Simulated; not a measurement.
# Rh2Ga6, PBE with spin-orbit coupling: a self-consistent calculation at fixed positions

Program: an electronic-structure code (development build), plane waves with its own PAW datasets. The cell is strained, with displaced atoms. It was generated, and needn't be a real material.

## Input

Lengths are in Å, energies in eV and positions fractional. Keys for the starting density, mixing and convergence are left out.

```yaml
crystal:
  lattice:
    - [3.135252, 0.016195, 0.015199]
    - [1.544514, -4.31485, -0.024884]
    - [-0.040029, -0.059946, -8.436951]
  atoms:
    - { symbol: Rh, position: [0.23602, 0.517173, 0.638959] }
    - { symbol: Rh, position: [0.773004, 0.467634, 0.133108] }
    - { symbol: Ga, position: [0.598627, 0.742398, 0.422689] }
    - { symbol: Ga, position: [0.37451, 0.274752, 0.919057] }
    - { symbol: Ga, position: [0.969797, 0.097674, 0.648092] }
    - { symbol: Ga, position: [0.065622, 0.88948, 0.147386] }
    - { symbol: Ga, position: [0.640298, 0.736702, 0.838814] }
    - { symbol: Ga, position: [0.335064, 0.254895, 0.349171] }
kpoints:
  mp_grid: { grid: [6, 4, 2], shift: [0.0, 0.5, 0.5] }
magnetization:
  noncollinear: true
  spin_orbit: true
scf:
  occupations: { method: fermi_dirac, width: 0.033 }
hamiltonian:
  pseudopotentials: { kind: paw_fr }
  xc: pbe
basis:
  ecutwfc: 420
```

## Result

- Free energy: -35510.2687 eV per cell, -4438.7836 eV per atom (its zero depends on the PAW datasets)
- Energy extrapolated to zero smearing: -35510.2640 eV per cell
- Valence electrons: 112
- k-points at the start of the run: 24
- Spin: spinor wavefunctions, with every site's spin moment under 0.01 μB

Electrons near each atom are the smooth valence density's integral over a sphere (radii in Å: Rh 1.40, Ga 1.40). The spheres may overlap, only waves up to 11 Å⁻¹ are summed, and the values aren't ionic charges.

| Atom | Electrons |
|---|---|
| Rh 1 | 16.73 |
| Rh 2 | 16.65 |
| Ga 3 | 12.33 |
| Ga 4 | 12.39 |
| Ga 5 | 12.39 |
| Ga 6 | 12.36 |
| Ga 7 | 12.43 |
| Ga 8 | 12.38 |

Long-wave Fourier components of the smooth valence density, as the integral over the cell of the density times exp(-iG·r), in electrons:

| h k l | d, Å | Re | Im |
|---|---|---|---|
| 0 0 1 | 8.436 | -0.30 | 1.11 |
| 0 1 0 | 4.322 | -13.1 | -0.51 |
| 0 0 2 | 4.218 | -6.13 | -9.44 |
| 0 1 1 | 3.870 | -2.02 | -2.72 |
| 0 1 -1 | 3.824 | -1.43 | -0.61 |
| 0 1 2 | 3.041 | -1.50 | 4.08 |
| 0 1 -2 | 2.997 | -1.82 | -5.52 |
| 1 0 0 | 2.957 | -4.54 | -3.95 |
| 1 1 0 | 2.937 | -6.65 | -2.96 |
| 0 0 3 | 2.812 | -0.28 | -2.69 |
| 1 0 -1 | 2.803 | -3.96 | 8.88 |
| 1 0 1 | 2.779 | 5.20 | 7.40 |
| 1 1 -1 | 2.777 | 9.45 | -2.68 |
| 1 1 1 | 2.771 | -7.00 | -3.12 |

This state isn't known to be the ground state.
